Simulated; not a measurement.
# Ba4Ca2Te2O12, r2SCAN: a self-consistent calculation at fixed positions

Program: an electronic-structure code (development build), plane waves with its own PAW datasets. The cell is a slab in vacuum. It was generated, and needn't be a real material.

## Input

Lengths are in Å, energies in eV and positions fractional. Keys for the starting density, mixing and convergence are left out.

```yaml
crystal:
  lattice:
    - [5.779342, 0.0, 0.0]
    - [-0.595306, 8.555185, 0.0]
    - [0.0, 0.0, 18.225503]
  atoms:
    - { symbol: Ba, position: [0.898788, 0.622955, 0.129534] }
    - { symbol: Ba, position: [0.36787, 0.147944, 0.303893] }
    - { symbol: Ba, position: [0.86851, 0.114044, 0.141076] }
    - { symbol: Ba, position: [0.409216, 0.611404, 0.286886] }
    - { symbol: Ca, position: [0.403003, 0.373884, 0.132755] }
    - { symbol: Ca, position: [0.917812, 0.900272, 0.306743] }
    - { symbol: Te, position: [0.377198, 0.882787, 0.130065] }
    - { symbol: Te, position: [0.874739, 0.365883, 0.302952] }
    - { symbol: O, position: [0.40612, 0.659311, 0.1409] }
    - { symbol: O, position: [0.921075, 0.160751, 0.298411] }
    - { symbol: O, position: [0.137547, 0.909018, 0.053005] }
    - { symbol: O, position: [0.648592, 0.384186, 0.232249] }
    - { symbol: O, position: [0.378397, 0.137297, 0.128952] }
    - { symbol: O, position: [0.901751, 0.592033, 0.309418] }
    - { symbol: O, position: [0.142184, 0.408925, 0.03062] }
    - { symbol: O, position: [0.629933, 0.86492, 0.213141] }
    - { symbol: O, position: [0.639434, 0.363483, 0.04031] }
    - { symbol: O, position: [0.133129, 0.857595, 0.213829] }
    - { symbol: O, position: [0.625711, 0.867126, 0.042632] }
    - { symbol: O, position: [0.130346, 0.367928, 0.223431] }
kpoints:
  mp_grid: { grid: [3, 2, 1], shift: [0.0, 0.0, 0.0] }
magnetization:
  spin_polarized: false
scf:
  occupations: { method: fermi_dirac }
  lower_state_search: "off"
hamiltonian:
  pseudopotentials: { kind: paw }
  xc: r2scan
basis:
  ecutwfc: 500
```

## Result

- Free energy: -48313.1107 eV per cell, -2415.6555 eV per atom (its zero depends on the PAW datasets)
- Energy extrapolated to zero smearing: -48312.8967 eV per cell
- Valence electrons: 164
- k-points at the start of the run: 4
- Spin: not polarised

Electrons near each atom are the smooth valence density's integral over a sphere (radii in Å: Ba 1.40, Ca 1.40, Te 1.40, O 0.95). The spheres may overlap, only waves up to 11 Å⁻¹ are summed, and the values aren't ionic charges.

| Atom | Electrons |
|---|---|
| Ba 1 | 7.31 |
| Ba 2 | 7.36 |
| Ba 3 | 7.34 |
| Ba 4 | 7.37 |
| Ca 5 | 8.89 |
| Ca 6 | 8.61 |
| Te 7 | 14.41 |
| Te 8 | 15.15 |
| O 9 | 5.73 |
| O 10 | 5.89 |
| O 11 | 5.52 |
| O 12 | 5.82 |
| O 13 | 5.63 |
| O 14 | 5.71 |
| O 15 | 5.26 |
| O 16 | 5.64 |
| O 17 | 5.33 |
| O 18 | 5.69 |
| O 19 | 5.40 |
| O 20 | 5.68 |

Long-wave Fourier components of the smooth valence density, as its integral over the cell times exp(-iG·r), in electrons:

| h k l | d, Å | Re | Im |
|---|---|---|---|
| 0 0 1 | 18.226 | 48.0 | -125 |
| 0 0 2 | 9.113 | -49.0 | -41.0 |
| 0 1 0 | 8.555 | -1.04 | -3.83 |
| 0 1 1 | 7.744 | 1.49 | 8.16 |
| 0 1 -1 | 7.744 | 9.47 | 4.82 |
| 0 1 2 | 6.237 | 16.5 | -4.67 |
| 0 1 -2 | 6.237 | -6.97 | 15.5 |
| 0 0 3 | 6.075 | 4.84 | 2.66 |
| 1 0 0 | 5.765 | 0.97 | -1.10 |
| 1 0 1 | 5.497 | -14.3 | -16.6 |
| 1 0 -1 | 5.497 | -17.6 | -8.47 |
| 0 1 3 | 4.953 | -2.14 | -22.1 |
| 0 1 -3 | 4.953 | -17.6 | -3.16 |
| 1 -1 0 | 4.943 | -10.0 | -1.58 |

This state isn't known to be the ground state.
